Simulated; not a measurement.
# PLiS4Zn, r2SCAN: a self-consistent calculation at fixed positions

Program: an electronic-structure code (development build), plane waves with its own PAW datasets. The cell matches entry 1531663 of the Crystallography Open Database, at 0.989 times its volume per atom.

## Input

Lengths are in Å, energies in eV and positions fractional. Keys for the starting density, mixing and convergence are left out.

```yaml
crystal:
  lattice:
    - [-2.85856492, 2.85856492, 4.44078907]
    - [2.85856492, -2.85856492, 4.44078907]
    - [2.85856492, 2.85856492, -4.44078907]
  atoms:
    - { symbol: P, position: [0.75, 0.25, 0.5] }
    - { symbol: Li, position: [0.5, 0.5, 0.0] }
    - { symbol: S, position: [0.412, 0.9223, 0.0647] }
    - { symbol: S, position: [0.0777, 0.1424, 0.4897] }
    - { symbol: S, position: [0.8576, 0.3473, 0.9353] }
    - { symbol: S, position: [0.6527, 0.588, 0.5103] }
    - { symbol: Zn, position: [0.0, 0.0, 0.0] }
kpoints:
  mp_grid: { grid: [4, 4, 5], shift: [0.5, 0.5, 0.0] }
magnetization:
  spin_polarized: false
scf:
  occupations: { method: fermi_dirac }
  lower_state_search: "off"
hamiltonian:
  pseudopotentials: { kind: paw }
  xc: r2scan
basis:
  ecutwfc: 500
```

## Result

- Free energy: -7918.7531 eV per cell, -1131.2504 eV per atom (its zero depends on the PAW datasets)
- Energy extrapolated to zero smearing: -7918.7531 eV per cell
- Valence electrons: 44
- k-points at the start of the run: 40
- Spin: not polarised

Electrons near each atom are the smooth valence density's integral over a sphere (radii in Å: P 1.39, Li 1.40, S 1.32, Zn 1.40). The spheres may overlap, only waves up to 11 Å⁻¹ are summed, and the values aren't ionic charges.

| Atom | Electrons |
|---|---|
| P 1 | 5.66 |
| Li 2 | 2.91 |
| S 3 | 5.53 |
| S 4 | 5.53 |
| S 5 | 5.53 |
| S 6 | 5.53 |
| Zn 7 | 11.46 |

Long-wave Fourier components of the smooth valence density, as its integral over the cell times exp(-iG·r), in electrons:

| h k l | d, Å | Re | Im |
|---|---|---|---|
| 0 1 0 | 4.807 | 8.18 | -5.76 |
| 0 1 -1 | 4.807 | 8.18 | 5.76 |
| 1 0 0 | 4.807 | 8.18 | 5.76 |
| 1 0 -1 | 4.807 | 8.18 | -5.76 |
| 1 1 -1 | 4.441 | 7.08 | 0.00 |
| 0 0 1 | 4.043 | 8.50 | 0.00 |
| 1 -1 0 | 4.043 | 8.50 | 0.00 |
| 0 2 -1 | 2.989 | 11.9 | 9.94 |
| 1 1 0 | 2.989 | 11.9 | -9.94 |
| 1 1 -2 | 2.989 | 11.9 | -9.94 |
| 2 0 -1 | 2.989 | 11.9 | 9.94 |
| 1 -1 1 | 2.859 | 2.65 | 0.00 |
| 1 -1 -1 | 2.859 | 2.65 | 0.00 |
| 1 2 -2 | 2.629 | 5.83 | -0.04 |

This state isn't known to be the ground state.
